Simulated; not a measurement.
# HCl, PBE: a self-consistent calculation at fixed positions

Program: an electronic-structure code (development build), plane waves with its own PAW datasets. The system is an isolated atom, molecule or cluster in a periodic box.

## Input

Lengths are in Å, energies in eV and positions fractional. Keys for the starting density, mixing and convergence are left out.

```yaml
crystal:
  lattice:
    - [12.772465, 0.0, 0.0]
    - [0.0, 9.834809, 0.0]
    - [0.0, 0.0, 11.470918]
  atoms:
    - { symbol: H, position: [0.48949, 0.760674, 0.848532] }
    - { symbol: Cl, position: [0.628901, 0.73521, 0.855856] }
kpoints:
  mp_grid: { grid: [1, 1, 1], shift: [0.0, 0.0, 0.0] }
magnetization:
  spin_polarized: false
scf:
  occupations: { method: fermi_dirac }
  lower_state_search: "off"
hamiltonian:
  pseudopotentials: { kind: paw }
  xc: pbe
basis:
  ecutwfc: 420
```

## Result

- Free energy: -1094.4884 eV per cell, -547.2442 eV per atom (its zero depends on the PAW datasets)
- Energy extrapolated to zero smearing: -1094.4884 eV per cell
- Valence electrons: 8
- k-points at the start of the run: 1
- Spin: not polarised

Electrons near each atom are the smooth valence density's integral over a sphere (radii in Å: H 0.66, Cl 1.28). The spheres may overlap, only waves up to 11 Å⁻¹ are summed, and the values aren't ionic charges.

| Atom | Electrons |
|---|---|
| H 1 | 0.42 |
| Cl 2 | 5.99 |

Long-wave Fourier components of the smooth valence density, as its integral over the cell times exp(-iG·r), in electrons:

| h k l | d, Å | Re | Im |
|---|---|---|---|
| 1 0 0 | 12.773 | -5.59 | 4.96 |
| 0 0 1 | 11.471 | 4.65 | 5.99 |
| 0 1 0 | 9.835 | -0.57 | 7.41 |
| 1 0 1 | 8.534 | -6.94 | -1.29 |
| 1 0 -1 | 8.534 | 0.45 | 7.08 |
| 1 1 0 | 7.792 | -4.21 | -5.60 |
| 1 -1 0 | 7.792 | 4.96 | 4.76 |
| 0 1 1 | 7.466 | -5.88 | 3.89 |
| 0 1 -1 | 7.466 | 5.22 | 4.73 |
| 1 1 1 | 6.446 | 1.74 | -6.40 |
| 1 1 -1 | 6.446 | -6.66 | -0.11 |
| 1 -1 1 | 6.446 | -0.68 | 6.47 |
| 1 -1 -1 | 6.446 | 6.48 | -0.93 |
| 2 0 0 | 6.386 | 0.50 | -6.12 |

This state isn't known to be the ground state.
